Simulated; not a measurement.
# BaTl2Ni2Sb8, a composed functional: a self-consistent calculation at fixed positions

Program: an electronic-structure code (development build), plane waves with its own PAW datasets. The cell is a known structure type with other elements put in, at an estimated volume. It was generated, and needn't be a real material.

## Input

Lengths are in Å, energies in eV and positions fractional. Keys for the starting density, mixing and convergence are left out.

```yaml
crystal:
  lattice:
    - [6.377567, 0.0, 0.0]
    - [-3.188783, 5.523141, 0.0]
    - [-3.188783, 1.841047, 10.14994]
  atoms:
    - { symbol: Ba, position: [0.0, 0.0, 0.0] }
    - { symbol: Tl, position: [0.427, 0.573, 0.281] }
    - { symbol: Tl, position: [0.573, 0.427, 0.719] }
    - { symbol: Ni, position: [0.167, 0.833, 0.501] }
    - { symbol: Ni, position: [0.833, 0.167, 0.499] }
    - { symbol: Sb, position: [0.355, 0.645, 0.065] }
    - { symbol: Sb, position: [0.645, 0.355, 0.935] }
    - { symbol: Sb, position: [0.441, 0.215, 0.339] }
    - { symbol: Sb, position: [0.785, 0.887, 0.339] }
    - { symbol: Sb, position: [0.113, 0.559, 0.339] }
    - { symbol: Sb, position: [0.559, 0.785, 0.661] }
    - { symbol: Sb, position: [0.215, 0.113, 0.661] }
    - { symbol: Sb, position: [0.887, 0.441, 0.661] }
kpoints:
  mp_grid: { grid: [4, 4, 2], shift: [0.5, 0.5, 0.0] }
magnetization:
  spin_polarized: false
scf:
  occupations: { method: gaussian, width: 0.0167 }
  lower_state_search: "off"
hamiltonian:
  pseudopotentials: { kind: paw }
  xc: { exchange: b88, correlation: pbe }
basis:
  ecutwfc: 420
```

## Result

- Free energy: -92659.8560 eV per cell, -7127.6812 eV per atom (its zero depends on the PAW datasets)
- Energy extrapolated to zero smearing: -92659.8545 eV per cell
- Valence electrons: 192
- k-points at the start of the run: 16
- Spin: not polarised

Electrons near each atom are the smooth valence density's integral over a sphere (radii in Å: Ba 1.40, Tl 1.40, Ni 1.38, Sb 1.40). The spheres may overlap, only waves up to 11 Å⁻¹ are summed, and the values aren't ionic charges.

| Atom | Electrons |
|---|---|
| Ba 1 | 7.31 |
| Tl 2 | 12.89 |
| Tl 3 | 12.89 |
| Ni 4 | 17.60 |
| Ni 5 | 17.60 |
| Sb 6 | 13.42 |
| Sb 7 | 13.42 |
| Sb 8 | 13.43 |
| Sb 9 | 13.43 |
| Sb 10 | 13.44 |
| Sb 11 | 13.43 |
| Sb 12 | 13.43 |
| Sb 13 | 13.44 |

Long-wave Fourier components of the smooth valence density, as its integral over the cell times exp(-iG·r), in electrons:

| h k l | d, Å | Re | Im |
|---|---|---|---|
| 0 0 1 | 10.150 | -49.9 | 0.00 |
| 0 1 0 | 5.434 | -9.69 | 0.00 |
| 1 -1 -1 | 5.434 | -9.66 | 0.00 |
| 1 0 0 | 5.434 | -9.68 | 0.00 |
| 0 1 1 | 5.192 | -3.43 | 0.00 |
| 1 0 -1 | 5.192 | -3.42 | 0.00 |
| 1 -1 0 | 5.192 | -3.44 | 0.00 |
| 0 0 2 | 5.075 | 5.09 | 0.00 |
| 0 1 -1 | 4.470 | -36.1 | 0.00 |
| 1 -1 -2 | 4.470 | -36.1 | 0.00 |
| 1 0 1 | 4.470 | -36.1 | 0.00 |
| 0 1 2 | 4.091 | 34.8 | 0.00 |
| 1 -1 1 | 4.091 | 34.8 | 0.00 |
| 1 0 -2 | 4.091 | 34.8 | 0.00 |

This state isn't known to be the ground state.
